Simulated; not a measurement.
# Si3CsO10Sr2, BLYP: a self-consistent calculation at fixed positions

Program: an electronic-structure code (development build), plane waves with its own PAW datasets. The cell is a known structure type with other elements put in, at an estimated volume. It was generated, and needn't be a real material.

## Input

Lengths are in Å, energies in eV and positions fractional. Keys for the starting density, mixing and convergence are left out.

```yaml
crystal:
  lattice:
    - [3.917961, 0.0, 0.0]
    - [0.0, 3.917961, 0.0]
    - [0.0, 0.0, 15.454475]
  atoms:
    - { symbol: Si, position: [0.0, 0.0, 0.2839] }
    - { symbol: Si, position: [0.0, 0.0, 0.7161] }
    - { symbol: Cs, position: [0.5, 0.5, 0.5] }
    - { symbol: Si, position: [0.0, 0.0, 0.0] }
    - { symbol: O, position: [0.0, 0.0, 0.128] }
    - { symbol: O, position: [0.0, 0.0, 0.872] }
    - { symbol: O, position: [0.0, 0.5, 0.0] }
    - { symbol: O, position: [0.5, 0.0, 0.0] }
    - { symbol: Sr, position: [0.5, 0.5, 0.1445] }
    - { symbol: Sr, position: [0.5, 0.5, 0.8555] }
    - { symbol: O, position: [0.0, 0.0, 0.39] }
    - { symbol: O, position: [0.0, 0.0, 0.61] }
    - { symbol: O, position: [0.0, 0.5, 0.258] }
    - { symbol: O, position: [0.5, 0.0, 0.258] }
    - { symbol: O, position: [0.0, 0.5, 0.742] }
    - { symbol: O, position: [0.5, 0.0, 0.742] }
kpoints:
  mp_grid: { grid: [5, 5, 2], shift: [0.5, 0.5, 0.5] }
magnetization:
  spin_polarized: false
scf:
  occupations: { method: fermi_dirac }
  lower_state_search: "off"
hamiltonian:
  pseudopotentials: { kind: paw }
  xc: blyp
total_charge: 1
basis:
  ecutwfc: 420
```

## Result

- Free energy: -20426.9930 eV per cell, -1276.6871 eV per atom (its zero depends on the PAW datasets)
- Energy extrapolated to zero smearing: -20426.7381 eV per cell
- Valence electrons: 100
- k-points at the start of the run: 6
- Spin: not polarised

Electrons near each atom are the smooth valence density's integral over a sphere (radii in Å: Si 1.40, Cs 1.40, O 0.95, Sr 1.40). The spheres may overlap, only waves up to 11 Å⁻¹ are summed, and the values aren't ionic charges.

| Atom | Electrons |
|---|---|
| Si 1 | 4.36 |
| Si 2 | 4.36 |
| Cs 3 | 6.65 |
| Si 4 | 3.97 |
| O 5 | 5.54 |
| O 6 | 5.54 |
| O 7 | 5.61 |
| O 8 | 5.61 |
| Sr 9 | 8.01 |
| Sr 10 | 8.01 |
| O 11 | 5.59 |
| O 12 | 5.59 |
| O 13 | 5.56 |
| O 14 | 5.56 |
| O 15 | 5.56 |
| O 16 | 5.56 |

Long-wave Fourier components of the smooth valence density, as its integral over the cell times exp(-iG·r), in electrons:

| h k l | d, Å | Re | Im |
|---|---|---|---|
| 0 0 1 | 15.454 | 15.2 | 0.00 |
| 0 0 2 | 7.727 | -8.95 | 0.00 |
| 0 0 3 | 5.152 | -2.77 | 0.00 |
| 0 1 0 | 3.918 | 8.34 | 0.00 |
| 1 0 0 | 3.918 | 8.34 | 0.00 |
| 0 0 4 | 3.864 | 7.67 | 0.00 |
| 0 1 1 | 3.798 | -2.83 | 0.00 |
| 0 1 -1 | 3.798 | -2.83 | 0.00 |
| 1 0 1 | 3.798 | -2.83 | 0.00 |
| 1 0 -1 | 3.798 | -2.83 | 0.00 |
| 0 1 2 | 3.494 | -0.70 | 0.00 |
| 0 1 -2 | 3.494 | -0.70 | 0.00 |
| 1 0 2 | 3.494 | -0.70 | 0.00 |
| 1 0 -2 | 3.494 | -0.70 | 0.00 |

This state isn't known to be the ground state.
